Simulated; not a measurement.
# H2O, PBE: a self-consistent calculation at fixed positions

Program: an electronic-structure code (development build), plane waves with its own PAW datasets. The cell is a known structure type with other elements put in, at an estimated volume. It was generated, and needn't be a real material.

## Input

Lengths are in Å, energies in eV and positions fractional. Keys for the starting density, mixing and convergence are left out.

```yaml
crystal:
  lattice:
    - [0.0, 2.452377, 2.452377]
    - [2.452377, 0.0, 2.452377]
    - [2.452377, 2.452377, 0.0]
  atoms:
    - { symbol: H, position: [0.25, 0.25, 0.25] }
    - { symbol: H, position: [0.75, 0.75, 0.75] }
    - { symbol: O, position: [0.0, 0.0, 0.0] }
kpoints:
  mp_grid: { grid: [6, 6, 6], shift: [0.0, 0.0, 0.0] }
magnetization:
  spin_polarized: false
scf:
  occupations: { method: fermi_dirac }
  lower_state_search: "off"
hamiltonian:
  pseudopotentials: { kind: paw }
  xc: pbe
basis:
  ecutwfc: 420
```

## Result

- Free energy: -592.6193 eV per cell, -197.5398 eV per atom (its zero depends on the PAW datasets)
- Energy extrapolated to zero smearing: -592.6162 eV per cell
- Valence electrons: 8
- k-points at the start of the run: 16
- Spin: not polarised

Electrons near each atom are the smooth valence density's integral over a sphere (radii in Å: H 0.66, O 0.95). The spheres may overlap, only waves up to 11 Å⁻¹ are summed, and the values aren't ionic charges.

| Atom | Electrons |
|---|---|
| H 1 | 0.31 |
| H 2 | 0.31 |
| O 3 | 5.24 |

Long-wave Fourier components of the smooth valence density, as the integral over the cell of the density times exp(-iG·r), in electrons:

| h k l | d, Å | Re | Im |
|---|---|---|---|
| 0 0 1 | 2.832 | 4.16 | 0.00 |
| 0 1 0 | 2.832 | 4.16 | 0.00 |
| 1 0 0 | 2.832 | 4.16 | 0.00 |
| 1 1 1 | 2.832 | 4.16 | 0.00 |
| 0 1 1 | 2.452 | 3.03 | 0.00 |
| 1 0 1 | 2.452 | 3.03 | 0.00 |
| 1 1 0 | 2.452 | 3.03 | 0.00 |
| 0 1 -1 | 1.734 | 2.60 | 0.00 |
| 1 0 -1 | 1.734 | 2.60 | 0.00 |
| 1 1 2 | 1.734 | 2.60 | 0.00 |
| 1 -1 0 | 1.734 | 2.60 | 0.00 |
| 1 2 1 | 1.734 | 2.60 | 0.00 |
| 2 1 1 | 1.734 | 2.60 | 0.00 |
| 1 1 -1 | 1.479 | 1.66 | 0.00 |

This state isn't known to be the ground state.
